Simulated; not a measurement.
# SmSn3B2, a composed functional: a self-consistent calculation at fixed positions

Program: an electronic-structure code (development build), plane waves with its own PAW datasets. The cell is a known structure type with other elements put in, at an estimated volume. It was generated, and needn't be a real material.

## Input

Lengths are in Å, energies in eV and positions fractional. Keys for the starting density, mixing and convergence are left out.

```yaml
crystal:
  lattice:
    - [6.165736, 0.0, 0.0]
    - [-3.082868, 5.339689, 0.0]
    - [0.0, 0.0, 3.528304]
  atoms:
    - { symbol: Sm, position: [0.0, 0.0, 0.0] }
    - { symbol: Sn, position: [0.5, 0.0, 0.5] }
    - { symbol: Sn, position: [0.5, 0.5, 0.5] }
    - { symbol: Sn, position: [0.0, 0.5, 0.5] }
    - { symbol: B, position: [0.3333, 0.6667, 0.0] }
    - { symbol: B, position: [0.6666, 0.3333, 0.0] }
kpoints:
  mp_grid: { grid: [4, 4, 5], shift: [0.0, 0.0, 0.5] }
magnetization:
  spin_polarized: false
scf:
  occupations: { method: fermi_dirac, width: 0.0863 }
  lower_state_search: "off"
hamiltonian:
  pseudopotentials: { kind: paw }
  xc: { exchange: { rpw86: 0.79, pbe: 0.21 }, correlation: pbesol }
basis:
  ecutwfc: 420
```

## Result

- Free energy: -26831.7010 eV per cell, -4471.9502 eV per atom (its zero depends on the PAW datasets)
- Energy extrapolated to zero smearing: -26831.4757 eV per cell
- Valence electrons: 64
- k-points at the start of the run: 21
- Spin: not polarised

Electrons near each atom are the smooth valence density's integral over a sphere (radii in Å: Sm 1.40, Sn 1.40, B 1.15). The spheres may overlap, only waves up to 11 Å⁻¹ are summed, and the values aren't ionic charges.

| Atom | Electrons |
|---|---|
| Sm 1 | 13.70 |
| Sn 2 | 12.39 |
| Sn 3 | 12.39 |
| Sn 4 | 12.39 |
| B 5 | 2.62 |
| B 6 | 2.62 |

Long-wave Fourier components of the smooth valence density, as its integral over the cell times exp(-iG·r), in electrons:

| h k l | d, Å | Re | Im |
|---|---|---|---|
| 0 1 0 | 5.340 | -1.15 | 0.00 |
| 1 0 0 | 5.340 | -1.15 | 0.00 |
| 1 -1 0 | 5.340 | -1.15 | 0.00 |
| 0 0 1 | 3.528 | -14.4 | 0.00 |
| 1 1 0 | 3.083 | 3.50 | 0.00 |
| 1 -2 0 | 3.083 | 3.50 | 0.00 |
| 2 -1 0 | 3.083 | 3.50 | 0.00 |
| 0 1 1 | 2.944 | 15.1 | 0.00 |
| 0 1 -1 | 2.944 | 15.1 | 0.00 |
| 1 0 1 | 2.944 | 15.1 | 0.00 |
| 1 0 -1 | 2.944 | 15.1 | 0.00 |
| 1 -1 1 | 2.944 | 15.1 | 0.00 |
| 1 -1 -1 | 2.944 | 15.1 | 0.00 |
| 0 2 0 | 2.670 | 28.6 | 0.00 |

This state isn't known to be the ground state.
